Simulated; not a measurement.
# NiSbMn, r2SCAN: a self-consistent calculation at fixed positions

Program: an electronic-structure code (development build), plane waves with its own PAW datasets. The cell matches entry 1538783 of the Crystallography Open Database, at 0.984 times its volume per atom.

## Input

Lengths are in Å, energies in eV and positions fractional. Keys for the starting density, mixing and convergence are left out.

```yaml
crystal:
  lattice:
    - [0.0, 2.93693193, 2.93693193]
    - [2.93693193, 0.0, 2.93693193]
    - [2.93693193, 2.93693193, 0.0]
  atoms:
    - { symbol: Ni, position: [0.5, 0.5, 0.5] }
    - { symbol: Sb, position: [0.0, 0.0, 0.0] }
    - { symbol: Mn, position: [0.25, 0.25, 0.25] }
kpoints:
  mp_grid: { grid: [5, 5, 5], shift: [0.0, 0.0, 0.0] }
magnetization:
  spin_polarized: false
scf:
  occupations: { method: fermi_dirac }
  lower_state_search: "off"
hamiltonian:
  pseudopotentials: { kind: paw }
  xc: r2scan
basis:
  ecutwfc: 500
```

## Result

- Free energy: -16246.9415 eV per cell, -5415.6472 eV per atom (its zero depends on the PAW datasets)
- Energy extrapolated to zero smearing: -16246.8512 eV per cell
- Valence electrons: 48
- k-points at the start of the run: 10
- Spin: not polarised

Electrons near each atom are the smooth valence density's integral over a sphere (radii in Å: Ni 1.38, Sb 1.40, Mn 1.40). The spheres may overlap, only waves up to 11 Å⁻¹ are summed, and the values aren't ionic charges.

| Atom | Electrons |
|---|---|
| Ni 1 | 17.54 |
| Sb 2 | 13.37 |
| Mn 3 | 14.94 |

Long-wave Fourier components of the smooth valence density, as its integral over the cell times exp(-iG·r), in electrons:

| h k l | d, Å | Re | Im |
|---|---|---|---|
| 0 0 1 | 3.391 | -4.62 | -11.2 |
| 0 1 0 | 3.391 | -4.62 | -11.2 |
| 1 0 0 | 3.391 | -4.62 | -11.2 |
| 1 1 1 | 3.391 | -4.62 | 11.2 |
| 0 1 1 | 2.937 | 11.9 | 0.00 |
| 1 0 1 | 2.937 | 11.9 | 0.00 |
| 1 1 0 | 2.937 | 11.9 | 0.00 |
| 0 1 -1 | 2.077 | 24.7 | 0.00 |
| 1 0 -1 | 2.077 | 24.7 | 0.00 |
| 1 1 2 | 2.077 | 24.7 | 0.00 |
| 1 2 1 | 2.077 | 24.7 | 0.00 |
| 1 -1 0 | 2.077 | 24.7 | 0.00 |
| 2 1 1 | 2.077 | 24.7 | 0.00 |
| 0 1 2 | 1.771 | -4.44 | 6.46 |

This state isn't known to be the ground state.
